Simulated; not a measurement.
# Li2Fe4S8, PBEsol: a self-consistent calculation at fixed positions

Program: an electronic-structure code (development build), plane waves with its own PAW datasets. The cell is a known structure type with other elements put in, at an estimated volume. It was generated, and needn't be a real material.

## Input

Lengths are in Å, energies in eV and positions fractional. Keys for the starting density, mixing and convergence are left out.

```yaml
crystal:
  lattice:
    - [0.0, 4.90757911, 4.90757911]
    - [4.90757911, 0.0, 4.90757911]
    - [4.90757911, 4.90757911, 0.0]
  atoms:
    - { symbol: Li, position: [0.0, 0.0, 0.0] }
    - { symbol: Li, position: [0.25, 0.25, 0.25] }
    - { symbol: Fe, position: [0.625, 0.625, 0.625], spin: 4.0 }
    - { symbol: Fe, position: [0.125, 0.625, 0.625], spin: 4.0 }
    - { symbol: Fe, position: [0.625, 0.625, 0.125], spin: -4.0 }
    - { symbol: Fe, position: [0.625, 0.125, 0.625], spin: -4.0 }
    - { symbol: S, position: [0.3859, 0.3859, 0.3859] }
    - { symbol: S, position: [0.4077, 0.8641, 0.8641] }
    - { symbol: S, position: [0.3859, 0.3859, 0.8423] }
    - { symbol: S, position: [0.8641, 0.4077, 0.8641] }
    - { symbol: S, position: [0.8423, 0.3859, 0.3859] }
    - { symbol: S, position: [0.8641, 0.8641, 0.8641] }
    - { symbol: S, position: [0.3859, 0.8423, 0.3859] }
    - { symbol: S, position: [0.8641, 0.8641, 0.4077] }
kpoints:
  mp_grid: { grid: [3, 3, 3], shift: [0.0, 0.0, 0.0] }
magnetization:
  spin_polarized: true
scf:
  occupations: { method: fermi_dirac, width: 0.0497 }
hamiltonian:
  pseudopotentials: { kind: paw }
  xc: pbesol
basis:
  ecutwfc: 420
```

## Result

- Free energy: -25288.2127 eV per cell, -1806.3009 eV per atom (its zero depends on the PAW datasets)
- Energy extrapolated to zero smearing: -25288.1493 eV per cell
- Valence electrons: 118
- k-points at the start of the run: 8
- Spin: collinear
- Total spin moment of the cell: about 0.0 μB

Electrons near each atom are the smooth valence density's integral over a sphere (radii in Å: Li 1.40, Fe 1.40, S 1.32). The spheres may overlap, only waves up to 11 Å⁻¹ are summed, and the values aren't ionic charges. The spin moments are the program's own, from other spheres that don't overlap.

| Atom | Electrons | Spin moment, μB |
|---|---|---|
| Li 1 | 3.17 | 0.00 |
| Li 2 | 3.17 | 0.00 |
| Fe 3 | 15.86 | 1.67 |
| Fe 4 | 15.86 | 1.67 |
| Fe 5 | 15.86 | -1.67 |
| Fe 6 | 15.86 | -1.67 |
| S 7 | 5.33 | -0.01 |
| S 8 | 5.33 | -0.01 |
| S 9 | 5.33 | 0.01 |
| S 10 | 5.33 | 0.01 |
| S 11 | 5.33 | -0.01 |
| S 12 | 5.33 | -0.01 |
| S 13 | 5.33 | 0.01 |
| S 14 | 5.33 | 0.01 |

Long-wave Fourier components of the smooth valence density, as its integral over the cell times exp(-iG·r), in electrons:

| h k l | d, Å | Re | Im |
|---|---|---|---|
| 0 1 0 | 5.667 | -20.5 | 20.5 |
| 1 0 0 | 5.667 | -20.5 | 20.5 |
| 1 1 1 | 5.667 | -20.5 | -20.5 |
| 0 0 1 | 5.667 | -20.5 | 20.5 |
| 0 1 -1 | 3.470 | 4.51 | 0.00 |
| 1 0 -1 | 3.470 | 4.54 | 0.00 |
| 1 1 2 | 3.470 | 4.54 | 0.00 |
| 1 2 1 | 3.470 | 4.54 | 0.00 |
| 1 -1 0 | 3.470 | 4.54 | 0.00 |
| 2 1 1 | 3.470 | 4.51 | 0.00 |
| 0 2 1 | 2.959 | 17.3 | 17.3 |
| 1 2 2 | 2.959 | 17.3 | -17.3 |
| 2 0 1 | 2.959 | 17.3 | 17.3 |
| 2 1 2 | 2.959 | 17.3 | -17.3 |

This state isn't known to be the ground state.
